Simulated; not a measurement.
# Os4Te2, r2SCAN: a self-consistent calculation at fixed positions

Program: an electronic-structure code (development build), plane waves with its own PAW datasets. The cell is a known structure type with other elements put in, at an estimated volume. It was generated, and needn't be a real material.

## Input

Lengths are in Å, energies in eV and positions fractional. Keys for the starting density, mixing and convergence are left out.

```yaml
crystal:
  lattice:
    - [0.0, 3.976838, 3.976838]
    - [3.976838, 0.0, 3.976838]
    - [3.976838, 3.976838, 0.0]
  atoms:
    - { symbol: Os, position: [0.625, 0.625, 0.625] }
    - { symbol: Os, position: [0.125, 0.625, 0.625] }
    - { symbol: Os, position: [0.625, 0.625, 0.125] }
    - { symbol: Os, position: [0.625, 0.125, 0.625] }
    - { symbol: Te, position: [0.0, 0.0, 0.0] }
    - { symbol: Te, position: [0.25, 0.25, 0.25] }
kpoints:
  mp_grid: { grid: [4, 4, 4], shift: [0.0, 0.0, 0.0] }
magnetization:
  spin_polarized: false
scf:
  occupations: { method: fermi_dirac }
  lower_state_search: "off"
hamiltonian:
  pseudopotentials: { kind: paw }
  xc: r2scan
basis:
  ecutwfc: 500
```

## Result

- Free energy: -59570.4750 eV per cell, -9928.4125 eV per atom (its zero depends on the PAW datasets)
- Energy extrapolated to zero smearing: -59570.2818 eV per cell
- Valence electrons: 96
- k-points at the start of the run: 8
- Spin: not polarised

Electrons near each atom are the smooth valence density's integral over a sphere (radii in Å: Os 1.40, Te 1.40). The spheres may overlap, only waves up to 11 Å⁻¹ are summed, and the values aren't ionic charges.

| Atom | Electrons |
|---|---|
| Os 1 | 14.58 |
| Os 2 | 14.58 |
| Os 3 | 14.58 |
| Os 4 | 14.58 |
| Te 5 | 13.79 |
| Te 6 | 13.79 |

Long-wave Fourier components of the smooth valence density, as its integral over the cell times exp(-iG·r), in electrons:

| h k l | d, Å | Re | Im |
|---|---|---|---|
| 0 1 0 | 4.592 | -5.22 | 5.22 |
| 1 0 0 | 4.592 | -5.22 | 5.22 |
| 0 0 1 | 4.592 | -5.22 | 5.22 |
| 1 1 1 | 4.592 | -5.22 | -5.22 |
| 1 -1 0 | 2.812 | 17.5 | 0.00 |
| 0 1 -1 | 2.812 | 17.5 | 0.00 |
| 1 0 -1 | 2.812 | 17.5 | 0.00 |
| 1 2 1 | 2.812 | 17.5 | 0.00 |
| 2 1 1 | 2.812 | 17.5 | 0.00 |
| 1 1 2 | 2.812 | 17.5 | 0.00 |
| 1 2 0 | 2.398 | 17.1 | 17.1 |
| 1 -1 1 | 2.398 | 17.1 | -17.1 |
| 1 -1 -1 | 2.398 | 17.1 | 17.1 |
| 2 1 0 | 2.398 | 17.1 | 17.1 |

This state isn't known to be the ground state.
